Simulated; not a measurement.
# Ir2B2Ba, r2SCAN: a self-consistent calculation at fixed positions

Program: an electronic-structure code (development build), plane waves with its own PAW datasets. The cell is strained, with displaced atoms. It was generated, and needn't be a real material.

## Input

Lengths are in Å, energies in eV and positions fractional. Keys for the starting density, mixing and convergence are left out.

```yaml
crystal:
  lattice:
    - [-0.031367, 4.037903, -0.04269]
    - [3.957471, -0.031367, -0.001276]
    - [1.964901, 2.065145, -5.616463]
  atoms:
    - { symbol: Ir, position: [0.705546, 0.221446, 0.490123] }
    - { symbol: Ir, position: [0.300944, 0.811602, 0.466525] }
    - { symbol: B, position: [0.392061, 0.344764, 0.239717] }
    - { symbol: B, position: [0.669463, 0.634924, 0.725824] }
    - { symbol: Ba, position: [0.929449, 0.955088, 0.015035] }
kpoints:
  mp_grid: { grid: [5, 5, 3], shift: [0.5, 0.0, 0.5] }
magnetization:
  spin_polarized: false
scf:
  occupations: { method: fermi_dirac }
  lower_state_search: "off"
hamiltonian:
  pseudopotentials: { kind: paw }
  xc: r2scan
basis:
  ecutwfc: 500
```

## Result

- Free energy: -30173.4538 eV per cell, -6034.6908 eV per atom (its zero depends on the PAW datasets)
- Energy extrapolated to zero smearing: -30173.4126 eV per cell
- Valence electrons: 50
- k-points at the start of the run: 38
- Spin: not polarised

Electrons near each atom are the smooth valence density's integral over a sphere (radii in Å: Ir 1.40, B 1.15, Ba 1.40). The spheres may overlap, only waves up to 11 Å⁻¹ are summed, and the values aren't ionic charges.

| Atom | Electrons |
|---|---|
| Ir 1 | 16.08 |
| Ir 2 | 16.15 |
| B 3 | 2.64 |
| B 4 | 2.41 |
| Ba 5 | 7.47 |

Long-wave Fourier components of the smooth valence density, as its integral over the cell times exp(-iG·r), in electrons:

| h k l | d, Å | Re | Im |
|---|---|---|---|
| 0 0 1 | 5.593 | -21.7 | -4.62 |
| 1 0 1 | 3.824 | 7.35 | 2.58 |
| 1 0 0 | 3.771 | -4.98 | 2.70 |
| 0 1 1 | 3.732 | -2.88 | 0.30 |
| 0 1 0 | 3.729 | 9.12 | 0.49 |
| 1 -1 0 | 2.848 | -13.4 | -1.75 |
| 1 1 1 | 2.804 | -11.4 | 1.52 |
| 0 0 2 | 2.797 | 18.1 | 3.88 |
| 1 0 2 | 2.769 | 1.67 | 0.08 |
| 0 1 2 | 2.715 | 6.50 | 1.10 |
| 0 1 -1 | 2.713 | -1.87 | 2.42 |
| 1 0 -1 | 2.710 | 10.4 | -0.15 |
| 1 -1 1 | 2.553 | 18.4 | 3.83 |
| 1 -1 -1 | 2.523 | 18.5 | -0.26 |

This state isn't known to be the ground state.
